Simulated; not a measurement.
# TiS2Li, HSE06: a self-consistent calculation at fixed positions

Program: an electronic-structure code (development build), plane waves with its own PAW datasets. The cell is strained, with displaced atoms. It was generated, and needn't be a real material.

## Input

Lengths are in Å, energies in eV and positions fractional. Keys for the starting density, mixing and convergence are left out.

```yaml
crystal:
  lattice:
    - [1.774556, 3.026677, -0.003817]
    - [-1.766104, 3.021797, -0.001624]
    - [-0.003923, -0.00562, 6.285017]
  atoms:
    - { symbol: Ti, position: [0.013198, 0.960209, 0.995187], spin: 1.0 }
    - { symbol: S, position: [0.288931, 0.380475, 0.225322] }
    - { symbol: S, position: [0.609106, 0.689171, 0.764328] }
    - { symbol: Li, position: [0.010766, 0.982773, 0.507829] }
kpoints:
  mp_grid: { grid: [6, 6, 3], shift: [0, 0, 0] }
magnetization:
  spin_polarized: true
scf:
  occupations: { method: gaussian, width: 0.2358 }
hamiltonian:
  pseudopotentials: { kind: paw }
  xc: hse06
basis:
  ecutwfc: 420
```

## Result

- Free energy: -4514.9352 eV per cell, -1128.7338 eV per atom (its zero depends on the PAW datasets)
- Energy extrapolated to zero smearing: -4514.9352 eV per cell
- Valence electrons: 27
- k-points at the start of the run: 56
- Spin: collinear
- Total spin moment of the cell: about 1.0 μB

Electrons near each atom are the smooth valence density's integral over a sphere (radii in Å: Ti 1.40, S 1.32, Li 1.40). The spheres may overlap, only waves up to 11 Å⁻¹ are summed, and the values aren't ionic charges. The spin moments are the program's own, from other spheres that don't overlap.

| Atom | Electrons | Spin moment, μB |
|---|---|---|
| Ti 1 | 10.97 | 0.73 |
| S 2 | 5.49 | -0.01 |
| S 3 | 5.50 | -0.01 |
| Li 4 | 2.69 | 0.00 |

Long-wave Fourier components of the smooth valence density, as its integral over the cell times exp(-iG·r), in electrons:

| h k l | d, Å | Re | Im |
|---|---|---|---|
| 0 0 1 | 6.285 | 9.08 | 0.48 |
| 0 0 2 | 3.143 | 3.65 | -0.12 |
| 1 0 0 | 3.059 | 6.38 | -1.72 |
| 0 1 0 | 3.052 | 5.93 | 2.77 |
| 1 1 0 | 3.024 | 6.92 | 1.07 |
| 1 0 -1 | 2.753 | 8.30 | 0.27 |
| 1 0 1 | 2.749 | 1.16 | -1.61 |
| 0 1 1 | 2.745 | 0.79 | 2.56 |
| 0 1 -1 | 2.745 | 8.11 | 0.34 |
| 1 1 -1 | 2.727 | 0.61 | 0.47 |
| 1 1 1 | 2.723 | 8.59 | 1.85 |
| 1 0 -2 | 2.194 | 8.53 | -0.25 |
| 1 0 2 | 2.190 | 7.46 | -0.16 |
| 0 1 2 | 2.189 | 7.35 | 1.56 |

This state isn't known to be the ground state. A hybrid can settle in a wrong state on a partly filled d or f shell, so these values are doubtful.
